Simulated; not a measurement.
# O6Cr2, r2SCAN: a self-consistent calculation at fixed positions

Program: an electronic-structure code (development build), plane waves with its own PAW datasets. The cell is strained, with displaced atoms. It was generated, and needn't be a real material.

## Input

Lengths are in Å, energies in eV and positions fractional. Keys for the starting density, mixing and convergence are left out.

```yaml
crystal:
  lattice:
    - [2.28656696, 4.1458014, 0.06370369]
    - [2.48291927, -4.25569169, 0.11091742]
    - [-0.20940677, 0.03168732, -5.50198103]
  atoms:
    - { symbol: O, position: [0.14730699, 0.45070262, 0.74449743] }
    - { symbol: O, position: [0.45842367, 0.13288992, 0.2567084] }
    - { symbol: Cr, position: [0.90001599, 0.09172377, 0.76180196], spin: 3.0 }
    - { symbol: Cr, position: [0.09747188, 0.90171916, 0.24858504], spin: 3.0 }
    - { symbol: O, position: [0.87728584, 0.88083337, 0.99998191] }
    - { symbol: O, position: [0.87084245, 0.87869197, 0.49926705] }
    - { symbol: O, position: [0.65488069, 0.19186712, 0.74950814] }
    - { symbol: O, position: [0.20682801, 0.65631978, 0.24527894] }
kpoints:
  mp_grid: { grid: [5, 4, 4], shift: [0.5, 0.5, 0.0] }
magnetization:
  spin_polarized: true
scf:
  occupations: { method: fermi_dirac }
hamiltonian:
  pseudopotentials: { kind: paw }
  xc: r2scan
basis:
  ecutwfc: 500
```

## Result

- Free energy: -10170.7099 eV per cell, -1271.3387 eV per atom (its zero depends on the PAW datasets)
- Energy extrapolated to zero smearing: -10170.7099 eV per cell
- Valence electrons: 64
- k-points at the start of the run: 40
- Spin: collinear, with every site's spin moment under 0.01 μB

Electrons near each atom are the smooth valence density's integral over a sphere (radii in Å: O 0.95, Cr 1.40). The spheres may overlap, only waves up to 11 Å⁻¹ are summed, and the values aren't ionic charges.

| Atom | Electrons |
|---|---|
| O 1 | 5.74 |
| O 2 | 5.85 |
| Cr 3 | 17.63 |
| Cr 4 | 17.57 |
| O 5 | 5.90 |
| O 6 | 5.81 |
| O 7 | 5.88 |
| O 8 | 5.76 |

Long-wave Fourier components of the smooth valence density, as the integral over the cell of the density times exp(-iG·r), in electrons:

| h k l | d, Å | Re | Im |
|---|---|---|---|
| 0 0 1 | 5.490 | 0.68 | -0.05 |
| 0 1 0 | 4.221 | 22.9 | 1.59 |
| 1 -1 0 | 4.197 | 3.88 | 1.01 |
| 1 0 0 | 4.059 | 21.2 | 1.33 |
| 0 1 -1 | 3.466 | -16.9 | 3.18 |
| 1 0 -1 | 3.360 | 18.1 | -3.10 |
| 1 -1 1 | 3.349 | -24.0 | 1.24 |
| 1 -1 -1 | 3.320 | 24.5 | -0.19 |
| 0 1 1 | 3.238 | 17.6 | -3.18 |
| 1 0 1 | 3.175 | -15.8 | 3.52 |
| 0 0 2 | 2.745 | -25.3 | 0.93 |
| 1 -2 0 | 2.461 | 5.69 | -13.6 |
| 0 1 -2 | 2.379 | -6.53 | 7.65 |
| 1 1 0 | 2.378 | 14.0 | 17.7 |

This state isn't known to be the ground state.
